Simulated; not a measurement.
# Mn3ZnN, a composed functional: a self-consistent calculation at fixed positions

Program: an electronic-structure code (development build), plane waves with its own PAW datasets. The cell is strained, with displaced atoms. It was generated, and needn't be a real material.

## Input

Lengths are in Å, energies in eV and positions fractional. Keys for the starting density, mixing and convergence are left out.

```yaml
crystal:
  lattice:
    - [3.901897, -0.010258, 0.039702]
    - [-0.010258, 4.010794, 0.024975]
    - [0.039702, 0.024975, 3.902536]
  atoms:
    - { symbol: Mn, position: [0.979539, 0.515861, 0.465661], spin: 4.5 }
    - { symbol: Mn, position: [0.50946, 0.022807, 0.505611], spin: 4.5 }
    - { symbol: Mn, position: [0.499921, 0.520246, 0.985237], spin: 4.5 }
    - { symbol: Zn, position: [0.042079, 0.026183, 0.973787] }
    - { symbol: "N", position: [0.510355, 0.534851, 0.550893] }
kpoints:
  mp_grid: { grid: [5, 5, 5], shift: [0, 0, 0] }
magnetization:
  spin_polarized: true
scf:
  occupations: { method: fermi_dirac }
hamiltonian:
  pseudopotentials: { kind: paw }
  xc:
    exchange: pbe
    correlation: pbe
    exx: { coeff: 0.244, omega: 0.17 }
basis:
  ecutwfc: 420
```

## Result

- Free energy: -15396.9471 eV per cell, -3079.3894 eV per atom (its zero depends on the PAW datasets)
- Energy extrapolated to zero smearing: -15396.9259 eV per cell
- Valence electrons: 62
- k-points at the start of the run: 63
- Spin: collinear
- Total spin moment of the cell: about 3.4 μB

Electrons near each atom are the smooth valence density's integral over a sphere (radii in Å: Mn 1.40, Zn 1.40, N 1.02). The spheres may overlap, only waves up to 11 Å⁻¹ are summed, and the values aren't ionic charges. The spin moments are the program's own, from other spheres that don't overlap.

| Atom | Electrons | Spin moment, μB |
|---|---|---|
| Mn 1 | 14.78 | -3.27 |
| Mn 2 | 14.67 | 3.42 |
| Mn 3 | 15.16 | 2.89 |
| Zn 4 | 11.46 | -0.07 |
| N 5 | 5.34 | -0.04 |

Long-wave Fourier components of the smooth valence density, as its integral over the cell times exp(-iG·r), in electrons:

| h k l | d, Å | Re | Im |
|---|---|---|---|
| 0 1 0 | 4.011 | -6.27 | 0.28 |
| 0 0 1 | 3.902 | -5.87 | 1.83 |
| 1 0 0 | 3.901 | -6.57 | -0.02 |
| 0 1 1 | 2.814 | 1.04 | 1.57 |
| 1 -1 0 | 2.804 | 1.57 | -2.14 |
| 1 1 0 | 2.789 | 0.68 | -3.86 |
| 1 0 1 | 2.787 | 1.71 | -7.29 |
| 0 1 -1 | 2.779 | 0.75 | -2.11 |
| 1 0 -1 | 2.731 | 0.61 | -0.99 |
| 1 1 1 | 2.295 | 29.8 | -0.57 |
| 1 -1 1 | 2.283 | 28.9 | 6.82 |
| 1 -1 -1 | 2.271 | 29.7 | -1.63 |
| 1 1 -1 | 2.244 | 27.8 | -8.76 |
| 0 2 0 | 2.005 | 30.0 | -8.52 |

This state isn't known to be the ground state.
